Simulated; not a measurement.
# Ge4Sn4Sr4, LDA with spin-orbit coupling: a self-consistent calculation at fixed positions

Program: an electronic-structure code (development build), plane waves with its own PAW datasets. The cell is a known structure type with other elements put in, then strained and with its atoms displaced. It was generated, and needn't be a real material.

## Input

Lengths are in Å, energies in eV and positions fractional. Keys for the starting density, mixing and convergence are left out.

```yaml
crystal:
  lattice:
    - [8.113085, 0.0299, -0.001963]
    - [0.017984, 5.080562, 0.016685]
    - [-0.0021, 0.029673, 8.810606]
  atoms:
    - { symbol: Ge, position: [0.647183, 0.240106, 0.072448] }
    - { symbol: Ge, position: [0.848092, 0.747181, 0.580926] }
    - { symbol: Ge, position: [0.126661, 0.252216, 0.44852] }
    - { symbol: Ge, position: [0.346536, 0.766725, 0.926541] }
    - { symbol: Sn, position: [0.27279, 0.229172, 0.107599] }
    - { symbol: Sn, position: [0.230008, 0.77625, 0.603088] }
    - { symbol: Sn, position: [0.791568, 0.229728, 0.389617] }
    - { symbol: Sn, position: [0.721362, 0.75723, 0.891534] }
    - { symbol: Sr, position: [0.501811, 0.22698, 0.679031] }
    - { symbol: Sr, position: [0.97877, 0.74983, 0.17967] }
    - { symbol: Sr, position: [0.010419, 0.250797, 0.808641] }
    - { symbol: Sr, position: [0.484183, 0.777143, 0.313031] }
kpoints:
  mp_grid: { grid: [3, 4, 2], shift: [0.5, 0.0, 0.0] }
magnetization:
  noncollinear: true
  spin_orbit: true
scf:
  occupations: { method: fermi_dirac }
hamiltonian:
  pseudopotentials: { kind: paw_fr }
  xc: lda
basis:
  ecutwfc: 420
```

## Result

- Free energy: -54173.4470 eV per cell, -4514.4539 eV per atom (its zero depends on the PAW datasets)
- Energy extrapolated to zero smearing: -54173.3488 eV per cell
- Valence electrons: 152
- k-points at the start of the run: 14
- Spin: spinor wavefunctions, with every site's spin moment under 0.01 μB

Electrons near each atom are the smooth valence density's integral over a sphere (radii in Å: Ge 1.40, Sn 1.40, Sr 1.40). The spheres may overlap, only waves up to 11 Å⁻¹ are summed, and the values aren't ionic charges.

| Atom | Electrons |
|---|---|
| Ge 1 | 12.65 |
| Ge 2 | 12.66 |
| Ge 3 | 12.72 |
| Ge 4 | 12.66 |
| Sn 5 | 12.25 |
| Sn 6 | 12.28 |
| Sn 7 | 12.28 |
| Sn 8 | 12.25 |
| Sr 9 | 8.02 |
| Sr 10 | 8.03 |
| Sr 11 | 8.02 |
| Sr 12 | 8.00 |

Long-wave Fourier components of the smooth valence density, as its integral over the cell times exp(-iG·r), in electrons:

| h k l | d, Å | Re | Im |
|---|---|---|---|
| 0 0 1 | 8.810 | -0.75 | 2.00 |
| 1 0 0 | 8.113 | 2.14 | 0.43 |
| 1 0 -1 | 5.970 | -23.4 | 0.41 |
| 1 0 1 | 5.967 | -20.4 | 0.26 |
| 0 1 0 | 5.080 | 9.16 | -0.07 |
| 0 1 1 | 4.414 | -21.8 | 0.91 |
| 0 0 2 | 4.405 | 20.9 | -3.64 |
| 0 1 -1 | 4.388 | 22.2 | 1.71 |
| 1 1 0 | 4.320 | -3.07 | -4.70 |
| 1 -1 0 | 4.292 | -3.23 | 0.92 |
| 2 0 0 | 4.056 | -24.7 | 2.82 |
| 1 1 1 | 3.887 | 0.99 | 0.19 |
| 1 0 -2 | 3.872 | 11.6 | -2.73 |
| 1 1 -1 | 3.870 | -1.63 | 4.44 |

This state isn't known to be the ground state.
